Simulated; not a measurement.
# S2BK, r2SCAN: a self-consistent calculation at fixed positions

Program: an electronic-structure code (development build), plane waves with its own PAW datasets. The cell is a known structure type with other elements put in, at an estimated volume. It was generated, and needn't be a real material.

## Input

Lengths are in Å, energies in eV and positions fractional. Keys for the starting density, mixing and convergence are left out.

```yaml
crystal:
  lattice:
    - [0.0, 3.646939, 0.0]
    - [3.158643, -1.82347, 0.0]
    - [-1.051368, 1.82347, -7.092209]
  atoms:
    - { symbol: S, position: [0.77273, 0.72715, 0.18169] }
    - { symbol: S, position: [0.22727, 0.27285, 0.81831] }
    - { symbol: B, position: [0.5, 0.0, 0.0] }
    - { symbol: K, position: [0.0, 0.5, 0.5] }
kpoints:
  mp_grid: { grid: [6, 6, 3], shift: [0.5, 0.5, 0.5] }
magnetization:
  spin_polarized: false
scf:
  occupations: { method: fermi_dirac, width: 0.0149 }
  lower_state_search: "off"
hamiltonian:
  pseudopotentials: { kind: paw }
  xc: r2scan
basis:
  ecutwfc: 500
```

## Result

- Free energy: -3510.0085 eV per cell, -877.5021 eV per atom (its zero depends on the PAW datasets)
- Energy extrapolated to zero smearing: -3510.0085 eV per cell
- Valence electrons: 24
- k-points at the start of the run: 54
- Spin: not polarised

Electrons near each atom are the smooth valence density's integral over a sphere (radii in Å: S 1.32, B 1.15, K 1.40). The spheres may overlap, only waves up to 11 Å⁻¹ are summed, and the values aren't ionic charges.

| Atom | Electrons |
|---|---|
| S 1 | 5.18 |
| S 2 | 5.18 |
| B 3 | 1.98 |
| K 4 | 7.89 |

Long-wave Fourier components of the smooth valence density, as the integral over the cell of the density times exp(-iG·r), in electrons:

| h k l | d, Å | Re | Im |
|---|---|---|---|
| 0 0 1 | 7.092 | -0.95 | 0.00 |
| 0 0 2 | 3.546 | 2.72 | 0.00 |
| 0 1 0 | 3.124 | -4.81 | 0.00 |
| 1 0 0 | 3.124 | 4.80 | 0.00 |
| 1 -1 1 | 3.124 | 4.80 | 0.00 |
| 1 0 1 | 3.028 | -1.09 | 0.00 |
| 1 -1 0 | 3.028 | -1.09 | 0.00 |
| 0 1 -1 | 3.028 | 1.09 | 0.00 |
| 0 1 1 | 2.716 | 9.15 | 0.00 |
| 1 0 -1 | 2.716 | -9.15 | 0.00 |
| 1 -1 2 | 2.716 | -9.15 | 0.00 |
| 1 0 2 | 2.536 | 5.83 | 0.00 |
| 1 -1 -1 | 2.536 | 5.83 | 0.00 |
| 0 1 -2 | 2.536 | -5.83 | 0.00 |

This state isn't known to be the ground state.
